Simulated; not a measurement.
# Cu2Sc2O4, r2SCAN: a self-consistent calculation at fixed positions

Program: an electronic-structure code (development build), plane waves with its own PAW datasets. The cell matches entry 4000158 of the Crystallography Open Database, at 0.994 times its volume per atom.

## Input

Lengths are in Å, energies in eV and positions fractional. Keys for the starting density, mixing and convergence are left out.

```yaml
crystal:
  lattice:
    - [3.20956299, 0.0, 0.0]
    - [-1.60483139, 2.77965199, 0.0]
    - [0.0, 0.0, 11.38445823]
  atoms:
    - { symbol: Cu, position: [0.3333, 0.6667, 0.25] }
    - { symbol: Cu, position: [0.6666, 0.3333, 0.75] }
    - { symbol: Sc, position: [0.0, 0.0, 0.0] }
    - { symbol: Sc, position: [0.0, 0.0, 0.5] }
    - { symbol: O, position: [0.3333, 0.6667, 0.08943] }
    - { symbol: O, position: [0.6666, 0.3333, 0.58943] }
    - { symbol: O, position: [0.3333, 0.6667, 0.41057] }
    - { symbol: O, position: [0.6667, 0.3334, 0.91057] }
kpoints:
  mp_grid: { grid: [6, 6, 2], shift: [0.0, 0.0, 0.5] }
magnetization:
  spin_polarized: false
scf:
  occupations: { method: gaussian, width: 0.1327 }
hamiltonian:
  pseudopotentials: { kind: paw }
  xc: r2scan
basis:
  ecutwfc: 500
```

## Result

- Free energy: -19828.3615 eV per cell, -2478.5452 eV per atom (its zero depends on the PAW datasets)
- Energy extrapolated to zero smearing: -19828.3615 eV per cell
- Valence electrons: 84
- k-points at the start of the run: 36
- Spin: not polarised

Electrons near each atom are the smooth valence density's integral over a sphere (radii in Å: Cu 1.40, Sc 1.40, O 0.95). The spheres may overlap, only waves up to 11 Å⁻¹ are summed, and the values aren't ionic charges.

| Atom | Electrons |
|---|---|
| Cu 1 | 19.01 |
| Cu 2 | 19.01 |
| Sc 3 | 9.96 |
| Sc 4 | 9.96 |
| O 5 | 5.82 |
| O 6 | 5.82 |
| O 7 | 5.82 |
| O 8 | 5.82 |

Long-wave Fourier components of the smooth valence density, as its integral over the cell times exp(-iG·r), in electrons:

| h k l | d, Å | Re | Im |
|---|---|---|---|
| 0 0 2 | 5.692 | -7.13 | 0.00 |
| 0 0 4 | 2.846 | 29.7 | 0.00 |
| 0 1 0 | 2.780 | -10.9 | 0.00 |
| 1 -1 0 | 2.780 | -10.9 | -0.01 |
| 1 0 0 | 2.780 | -10.9 | -0.01 |
| 0 1 1 | 2.700 | 31.7 | 0.00 |
| 0 1 -1 | 2.700 | -31.7 | 0.00 |
| 1 -1 1 | 2.700 | 31.7 | 0.01 |
| 1 -1 -1 | 2.700 | -31.7 | -0.01 |
| 1 0 1 | 2.700 | -31.7 | -0.01 |
| 1 0 -1 | 2.700 | 31.7 | 0.01 |
| 0 1 2 | 2.498 | 20.4 | 0.00 |
| 0 1 -2 | 2.498 | 20.4 | 0.00 |
| 1 -1 2 | 2.498 | 20.4 | 0.00 |

This state isn't known to be the ground state.
